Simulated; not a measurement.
# SmS, a composed functional: a self-consistent calculation at fixed positions

Program: an electronic-structure code (development build), plane waves with its own PAW datasets. The cell matches entry 1537773 of the Crystallography Open Database, at 1.006 times its volume per atom.

## Input

Lengths are in Å, energies in eV and positions fractional. Keys for the starting density, mixing and convergence are left out.

```yaml
crystal:
  lattice:
    - [0.0, 2.85609018, 2.85609018]
    - [2.85609018, 0.0, 2.85609018]
    - [2.85609018, 2.85609018, 0.0]
  atoms:
    - { symbol: Sm, position: [0.5, 0.5, 0.5] }
    - { symbol: S, position: [0.0, 0.0, 0.0] }
kpoints:
  mp_grid: { grid: [6, 6, 6], shift: [0.0, 0.0, 0.0] }
magnetization:
  spin_polarized: false
scf:
  occupations: { method: cold, width: 0.2744 }
  lower_state_search: "off"
hamiltonian:
  pseudopotentials: { kind: paw }
  xc: { exchange: rpbe, correlation: pbe }
basis:
  ecutwfc: 420
```

## Result

- Free energy: -9160.1009 eV per cell, -4580.0505 eV per atom (its zero depends on the PAW datasets)
- Energy extrapolated to zero smearing: -9159.9506 eV per cell
- Valence electrons: 22
- k-points at the start of the run: 16
- Spin: not polarised

Electrons near each atom are the smooth valence density's integral over a sphere (radii in Å: Sm 1.40, S 1.32). The spheres may overlap, only waves up to 11 Å⁻¹ are summed, and the values aren't ionic charges.

| Atom | Electrons |
|---|---|
| Sm 1 | 13.74 |
| S 2 | 5.45 |

Long-wave Fourier components of the smooth valence density, as its integral over the cell times exp(-iG·r), in electrons:

| h k l | d, Å | Re | Im |
|---|---|---|---|
| 0 0 1 | 3.298 | -6.37 | 0.00 |
| 0 1 0 | 3.298 | -6.37 | 0.00 |
| 1 0 0 | 3.298 | -6.37 | 0.00 |
| 1 1 1 | 3.298 | -6.37 | 0.00 |
| 0 1 1 | 2.856 | 10.7 | 0.00 |
| 1 0 1 | 2.856 | 10.7 | 0.00 |
| 1 1 0 | 2.856 | 10.7 | 0.00 |
| 0 1 -1 | 2.020 | 6.03 | 0.00 |
| 1 0 -1 | 2.020 | 6.03 | 0.00 |
| 1 1 2 | 2.020 | 6.03 | 0.00 |
| 1 2 1 | 2.020 | 6.03 | 0.00 |
| 1 -1 0 | 2.020 | 6.03 | 0.00 |
| 2 1 1 | 2.020 | 6.03 | 0.00 |
| 1 2 2 | 1.722 | -3.55 | 0.00 |

This state isn't known to be the ground state.
